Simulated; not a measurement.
# B2Co4, r2SCAN0: a self-consistent calculation at fixed positions

Program: an electronic-structure code (development build), plane waves with its own PAW datasets. The cell is a known structure type with other elements put in, at an estimated volume. It was generated, and needn't be a real material.

## Input

Lengths are in Å, energies in eV and positions fractional. Keys for the starting density, mixing and convergence are left out.

```yaml
crystal:
  lattice:
    - [3.42148146, 0.0, 0.0]
    - [-1.71074073, 2.96309129, 0.0]
    - [0.0, 0.0, 4.31328142]
  atoms:
    - { symbol: B, position: [0.3333, 0.6667, 0.25], spin: 0.0 }
    - { symbol: B, position: [0.6666, 0.3333, 0.75], spin: 0.0 }
    - { symbol: Co, position: [0.3333, 0.6667, 0.75], spin: 3.0 }
    - { symbol: Co, position: [0.6666, 0.3333, 0.25], spin: 3.0 }
    - { symbol: Co, position: [0.0, 0.0, 0.0], spin: 3.0 }
    - { symbol: Co, position: [0.0, 0.0, 0.5], spin: 3.0 }
kpoints:
  mp_grid: { grid: [6, 6, 4], shift: [0, 0, 0] }
magnetization:
  spin_polarized: true
scf:
  occupations: { method: fermi_dirac }
hamiltonian:
  pseudopotentials: { kind: paw }
  xc: r2scan0
basis:
  ecutwfc: 500
```

## Result

- Free energy: -20824.2102 eV per cell, -3470.7017 eV per atom (its zero depends on the PAW datasets)
- Energy extrapolated to zero smearing: -20824.2061 eV per cell
- Valence electrons: 74
- k-points at the start of the run: 39
- Spin: collinear
- Total spin moment of the cell: about 6.6 μB

Electrons near each atom are the smooth valence density's integral over a sphere (radii in Å: B 1.15, Co 1.39). The spheres may overlap, only waves up to 11 Å⁻¹ are summed, and the values aren't ionic charges. The spin moments are the program's own, from other spheres that don't overlap.

| Atom | Electrons | Spin moment, μB |
|---|---|---|
| B 1 | 3.49 | -0.10 |
| B 2 | 3.49 | -0.10 |
| Co 3 | 18.32 | 1.46 |
| Co 4 | 18.32 | 1.46 |
| Co 5 | 18.27 | 1.98 |
| Co 6 | 18.27 | 1.98 |

Long-wave Fourier components of the smooth valence density, as the integral over the cell of the density times exp(-iG·r), in electrons:

| h k l | d, Å | Re | Im |
|---|---|---|---|
| 0 1 0 | 2.963 | 11.2 | 0.00 |
| 1 0 0 | 2.963 | 11.1 | 0.00 |
| 1 -1 0 | 2.963 | 11.1 | 0.00 |
| 0 1 1 | 2.442 | -17.8 | 0.01 |
| 0 1 -1 | 2.442 | 17.8 | 0.01 |
| 1 0 1 | 2.442 | 17.8 | 0.00 |
| 1 0 -1 | 2.442 | -17.8 | -0.01 |
| 1 -1 1 | 2.442 | -17.8 | 0.00 |
| 1 -1 -1 | 2.442 | 17.8 | 0.01 |
| 0 0 2 | 2.157 | -1.53 | 0.02 |
| 0 1 2 | 1.744 | 25.4 | 0.00 |
| 0 1 -2 | 1.744 | 25.4 | 0.00 |
| 1 0 2 | 1.744 | 25.4 | 0.01 |
| 1 0 -2 | 1.744 | 25.4 | 0.00 |

This state isn't known to be the ground state.
